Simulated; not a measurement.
# PdMn3N, r2SCAN +U: a self-consistent calculation at fixed positions

Program: an electronic-structure code (development build), plane waves with its own PAW datasets. The cell matches entry 1009045 of the Crystallography Open Database, at 1.028 times its volume per atom.

## Input

Lengths are in Å, energies in eV and positions fractional. Keys for the starting density, mixing and convergence are left out.

```yaml
crystal:
  lattice:
    - [4.015703, 0.0, 0.0]
    - [0.0, 4.015703, 0.0]
    - [0.0, 0.0, 4.015703]
  atoms:
    - { symbol: Pd, position: [0.0, 0.0, 0.0] }
    - { symbol: Mn, position: [0.0, 0.5, 0.5] }
    - { symbol: Mn, position: [0.5, 0.0, 0.5] }
    - { symbol: Mn, position: [0.5, 0.5, 0.0] }
    - { symbol: "N", position: [0.5, 0.5, 0.5] }
kpoints:
  mp_grid: { grid: [5, 5, 5], shift: [0.0, 0.0, 0.0] }
magnetization:
  spin_polarized: false
scf:
  occupations: { method: fermi_dirac }
  lower_state_search: "off"
hamiltonian:
  pseudopotentials: { kind: paw }
  xc: r2scan
  hubbard: { projectors: atomic, sites: [{ species: Mn, l: d, u_eff: 1.12 }] }
basis:
  ecutwfc: 500
```

## Result

- Free energy: -19076.2540 eV per cell, -3815.2508 eV per atom (its zero depends on the PAW datasets)
- Energy extrapolated to zero smearing: -19076.1142 eV per cell
- Valence electrons: 68
- k-points at the start of the run: 10
- Spin: not polarised

Electrons near each atom are the smooth valence density's integral over a sphere (radii in Å: Pd 1.40, Mn 1.40, N 1.02). The spheres may overlap, only waves up to 11 Å⁻¹ are summed, and the values aren't ionic charges.

| Atom | Electrons |
|---|---|
| Pd 1 | 17.27 |
| Mn 2 | 14.62 |
| Mn 3 | 14.62 |
| Mn 4 | 14.62 |
| N 5 | 5.02 |

Eigenvalues of the Hubbard occupation matrices (for one spin):

- Mn 2 3d: 0.46 0.60 0.60 0.64 0.86
- Mn 3 3d: 0.46 0.60 0.60 0.64 0.86
- Mn 4 3d: 0.46 0.60 0.60 0.64 0.86

Long-wave Fourier components of the smooth valence density, as its integral over the cell times exp(-iG·r), in electrons:

| h k l | d, Å | Re | Im |
|---|---|---|---|
| 0 0 1 | 4.016 | -1.92 | 0.00 |
| 0 1 0 | 4.016 | -1.92 | 0.00 |
| 1 0 0 | 4.016 | -1.92 | 0.00 |
| 0 1 1 | 2.840 | 4.24 | 0.00 |
| 0 1 -1 | 2.840 | 4.24 | 0.00 |
| 1 0 1 | 2.840 | 4.24 | 0.00 |
| 1 0 -1 | 2.840 | 4.24 | 0.00 |
| 1 1 0 | 2.840 | 4.24 | 0.00 |
| 1 -1 0 | 2.840 | 4.24 | 0.00 |
| 1 1 1 | 2.318 | 32.1 | 0.00 |
| 1 1 -1 | 2.318 | 32.1 | 0.00 |
| 1 -1 1 | 2.318 | 32.1 | 0.00 |
| 1 -1 -1 | 2.318 | 32.1 | 0.00 |
| 0 0 2 | 2.008 | 32.1 | 0.00 |

This state isn't known to be the ground state.
